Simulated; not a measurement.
# YSb, r2SCAN with spin-orbit coupling: a self-consistent calculation at fixed positions

Program: an electronic-structure code (development build), plane waves with its own PAW datasets. The cell is a known structure type with other elements put in, at an estimated volume. It was generated, and needn't be a real material.

## Input

Lengths are in Å, energies in eV and positions fractional. Keys for the starting density, mixing and convergence are left out.

```yaml
crystal:
  lattice:
    - [0.0, 3.09799, 3.09799]
    - [3.09799, 0.0, 3.09799]
    - [3.09799, 3.09799, 0.0]
  atoms:
    - { symbol: "Y", position: [0.0, 0.0, 0.0] }
    - { symbol: Sb, position: [0.5, 0.5, 0.5] }
kpoints:
  mp_grid: { grid: [5, 5, 5], shift: [0.0, 0.0, 0.0] }
magnetization:
  noncollinear: true
  spin_orbit: true
scf:
  occupations: { method: gaussian, width: 0.0811 }
hamiltonian:
  pseudopotentials: { kind: paw_fr }
  xc: r2scan
basis:
  ecutwfc: 500
```

## Result

- Free energy: -10346.1816 eV per cell, -5173.0908 eV per atom (its zero depends on the PAW datasets)
- Energy extrapolated to zero smearing: -10346.1805 eV per cell
- Valence electrons: 26
- k-points at the start of the run: 10
- Spin: spinor wavefunctions, with every site's spin moment under 0.01 μB

Electrons near each atom are the smooth valence density's integral over a sphere (radii in Å: Y 1.40, Sb 1.40). The spheres may overlap, only waves up to 11 Å⁻¹ are summed, and the values aren't ionic charges.

| Atom | Electrons |
|---|---|
| Y 1 | 8.77 |
| Sb 2 | 13.35 |

Long-wave Fourier components of the smooth valence density, as its integral over the cell times exp(-iG·r), in electrons:

| h k l | d, Å | Re | Im |
|---|---|---|---|
| 0 1 0 | 3.577 | -4.04 | 0.00 |
| 1 0 0 | 3.577 | -4.04 | 0.00 |
| 0 0 1 | 3.577 | -4.04 | 0.00 |
| 1 1 1 | 3.577 | -4.04 | 0.00 |
| 0 1 1 | 3.098 | 14.5 | 0.00 |
| 1 0 1 | 3.098 | 14.5 | 0.00 |
| 1 1 0 | 3.098 | 14.5 | 0.00 |
| 0 1 -1 | 2.191 | 9.83 | 0.00 |
| 1 0 -1 | 2.191 | 9.83 | 0.00 |
| 1 1 2 | 2.191 | 9.83 | 0.00 |
| 1 2 1 | 2.191 | 9.83 | 0.00 |
| 1 -1 0 | 2.191 | 9.83 | 0.00 |
| 2 1 1 | 2.191 | 9.83 | 0.00 |
| 0 2 1 | 1.868 | -2.79 | 0.00 |

This state isn't known to be the ground state.
